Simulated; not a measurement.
# As2Zr2Ca, r2SCAN: a self-consistent calculation at fixed positions

Program: an electronic-structure code (development build), plane waves with its own PAW datasets. The cell is a known structure type with other elements put in, then strained and with its atoms displaced. It was generated, and needn't be a real material.

## Input

Lengths are in Å, energies in eV and positions fractional. Keys for the starting density, mixing and convergence are left out.

```yaml
crystal:
  lattice:
    - [0.067547, 4.43949, -0.038308]
    - [4.396544, 0.067547, -0.013241]
    - [2.249319, 2.303494, -5.997388]
  atoms:
    - { symbol: As, position: [0.389931, 0.36935, 0.218252] }
    - { symbol: As, position: [0.626571, 0.590083, 0.765811] }
    - { symbol: Zr, position: [0.769607, 0.256915, 0.502496] }
    - { symbol: Zr, position: [0.243975, 0.739865, 0.529937] }
    - { symbol: Ca, position: [0.987718, 0.996699, 0.989553] }
kpoints:
  mp_grid: { grid: [4, 5, 3], shift: [0.5, 0.5, 0.0] }
magnetization:
  spin_polarized: false
scf:
  occupations: { method: fermi_dirac }
  lower_state_search: "off"
hamiltonian:
  pseudopotentials: { kind: paw }
  xc: r2scan
basis:
  ecutwfc: 500
```

## Result

- Free energy: -19945.2721 eV per cell, -3989.0544 eV per atom (its zero depends on the PAW datasets)
- Energy extrapolated to zero smearing: -19945.2267 eV per cell
- Valence electrons: 64
- k-points at the start of the run: 30
- Spin: not polarised

Electrons near each atom are the smooth valence density's integral over a sphere (radii in Å: As 1.40, Zr 1.40, Ca 1.40). The spheres may overlap, only waves up to 11 Å⁻¹ are summed, and the values aren't ionic charges.

| Atom | Electrons |
|---|---|
| As 1 | 14.20 |
| As 2 | 14.38 |
| Zr 3 | 10.13 |
| Zr 4 | 10.13 |
| Ca 5 | 8.34 |

Long-wave Fourier components of the smooth valence density, as its integral over the cell times exp(-iG·r), in electrons:

| h k l | d, Å | Re | Im |
|---|---|---|---|
| 0 0 1 | 5.971 | -7.34 | 2.74 |
| 1 0 1 | 4.183 | -11.7 | 1.07 |
| 1 0 0 | 4.137 | -9.35 | 1.38 |
| 0 1 1 | 4.132 | -11.2 | -2.47 |
| 0 1 0 | 4.117 | -12.1 | -2.22 |
| 1 1 1 | 3.171 | 14.2 | 5.30 |
| 1 -1 0 | 3.076 | 13.9 | -2.72 |
| 1 0 2 | 2.988 | 14.5 | 1.92 |
| 0 0 2 | 2.985 | -2.38 | -3.69 |
| 0 1 2 | 2.958 | 17.4 | 3.06 |
| 0 1 -1 | 2.942 | 17.3 | 0.75 |
| 1 0 -1 | 2.939 | 14.6 | -1.19 |
| 1 1 2 | 2.820 | 18.9 | -0.81 |
| 1 1 0 | 2.782 | 18.4 | 0.30 |

This state isn't known to be the ground state.
